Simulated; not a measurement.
# BrISNLi6, HSE06: a self-consistent calculation at fixed positions

Program: an electronic-structure code (development build), plane waves with its own PAW datasets. The cell is a crystal's, with a point defect. It was generated, and needn't be a real material.

## Input

Lengths are in Å, energies in eV and positions fractional. Keys for the starting density, mixing and convergence are left out.

```yaml
crystal:
  lattice:
    - [0.282288, 4.093928, 4.294712]
    - [4.691325, -0.066851, 4.643851]
    - [4.583882, 4.335624, 0.040592]
  atoms:
    - { symbol: Br, position: [0.987753, 0.00759, 0.997837] }
    - { symbol: I, position: [0.752359, 0.754124, 0.758044] }
    - { symbol: S, position: [0.256594, 0.247643, 0.249014] }
    - { symbol: "N", position: [0.493564, 0.498392, 0.506883] }
    - { symbol: Li, position: [0.686976, 0.320205, 0.681815] }
    - { symbol: Li, position: [0.665109, 0.331244, 0.30764] }
    - { symbol: Li, position: [0.313446, 0.67326, 0.330251] }
    - { symbol: Li, position: [0.317923, 0.683807, 0.687623] }
    - { symbol: Li, position: [0.678894, 0.683484, 0.310813] }
    - { symbol: Li, position: [0.322113, 0.309675, 0.687753] }
kpoints:
  mp_grid: { grid: [3, 2, 2], shift: [0, 0, 0] }
magnetization:
  spin_polarized: false
scf:
  occupations: { method: fermi_dirac }
hamiltonian:
  pseudopotentials: { kind: paw }
  xc: hse06
basis:
  ecutwfc: 420
```

## Result

The hybrid ran on the mesh above. Its free energy and density were then corrected to a 4×4×4 mesh, by adding the change that a PBE run showed between the two meshes.

- Free energy: -12821.6189 eV per cell, -1282.1619 eV per atom (its zero depends on the PAW datasets)
- Valence electrons: 53
- k-points at the start of the run: 8
- Spin: not polarised

Electrons near each atom are the smooth valence density's integral over a sphere (radii in Å: Br 1.40, I 1.40, S 1.32, N 1.02, Li 1.40). The spheres may overlap, only waves up to 11 Å⁻¹ are summed, and the values aren't ionic charges.

| Atom | Electrons |
|---|---|
| Br 1 | 6.10 |
| I 2 | 15.14 |
| S 3 | 5.05 |
| N 4 | 5.33 |
| Li 5 | 4.09 |
| Li 6 | 3.70 |
| Li 7 | 4.29 |
| Li 8 | 3.70 |
| Li 9 | 3.72 |
| Li 10 | 3.86 |

Long-wave Fourier components of the smooth valence density, as its integral over the cell times exp(-iG·r), in electrons:

| h k l | d, Å | Re | Im |
|---|---|---|---|
| 0 1 0 | 5.263 | -5.20 | 9.05 |
| 1 1 1 | 5.152 | -6.40 | -9.09 |
| 0 0 1 | 5.114 | -4.50 | 9.60 |
| 1 0 0 | 4.739 | -5.65 | 9.11 |
| 0 1 1 | 4.480 | -2.02 | 0.74 |
| 1 1 0 | 4.427 | -2.01 | 1.08 |
| 1 0 1 | 4.237 | -1.86 | 1.81 |
| 1 2 1 | 3.300 | 20.2 | -1.28 |
| 0 1 -1 | 3.180 | 19.5 | -0.12 |
| 1 1 2 | 3.150 | 18.9 | -1.35 |
| 1 0 -1 | 3.017 | 18.5 | 0.80 |
| 1 -1 0 | 3.012 | 18.8 | 0.18 |
| 2 1 1 | 2.954 | 18.0 | -0.43 |
| 1 2 0 | 2.776 | -1.67 | -7.40 |

This state isn't known to be the ground state.
